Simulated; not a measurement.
# OsCl, PBE: a self-consistent calculation at fixed positions

Program: an electronic-structure code (development build), plane waves with its own PAW datasets. The cell is a known structure type with other elements put in, then strained and with its atoms displaced. It was generated, and needn't be a real material.

## Input

Lengths are in Å, energies in eV and positions fractional. Keys for the starting density, mixing and convergence are left out.

```yaml
crystal:
  lattice:
    - [3.067029, -0.000378, -0.012971]
    - [-0.000378, 3.040575, 0.032455]
    - [-0.012971, 0.032455, 3.079252]
  atoms:
    - { symbol: Os, position: [0.016752, 0.997649, 0.037] }
    - { symbol: Cl, position: [0.490858, 0.506537, 0.49625] }
kpoints:
  mp_grid: { grid: [6, 6, 6], shift: [0.0, 0.0, 0.0] }
magnetization:
  spin_polarized: false
scf:
  occupations: { method: fermi_dirac }
  lower_state_search: "off"
hamiltonian:
  pseudopotentials: { kind: paw }
  xc: pbe
basis:
  ecutwfc: 420
```

## Result

- Free energy: -12460.4454 eV per cell, -6230.2227 eV per atom (its zero depends on the PAW datasets)
- Energy extrapolated to zero smearing: -12460.4102 eV per cell
- Valence electrons: 23
- k-points at the start of the run: 112
- Spin: not polarised

Electrons near each atom are the smooth valence density's integral over a sphere (radii in Å: Os 1.40, Cl 1.28). The spheres may overlap, only waves up to 11 Å⁻¹ are summed, and the values aren't ionic charges.

| Atom | Electrons |
|---|---|
| Os 1 | 14.73 |
| Cl 2 | 6.43 |

Long-wave Fourier components of the smooth valence density, as its integral over the cell times exp(-iG·r), in electrons:

| h k l | d, Å | Re | Im |
|---|---|---|---|
| 0 0 1 | 3.079 | 5.56 | -2.22 |
| 1 0 0 | 3.067 | 5.75 | -1.17 |
| 0 1 0 | 3.040 | 5.75 | 0.28 |
| 0 1 1 | 2.187 | 7.67 | -1.34 |
| 1 0 -1 | 2.182 | 7.73 | 0.82 |
| 1 0 1 | 2.164 | 7.33 | -1.84 |
| 1 -1 0 | 2.159 | 7.59 | -0.55 |
| 1 1 0 | 2.159 | 7.61 | -0.51 |
| 0 1 -1 | 2.141 | 7.33 | 1.33 |
| 1 -1 -1 | 1.786 | 3.18 | 0.39 |
| 1 1 1 | 1.775 | 2.96 | -1.33 |
| 1 1 -1 | 1.760 | 3.09 | 0.57 |
| 1 -1 1 | 1.751 | 2.86 | -1.45 |
| 0 0 2 | 1.539 | 2.77 | -1.23 |

This state isn't known to be the ground state.
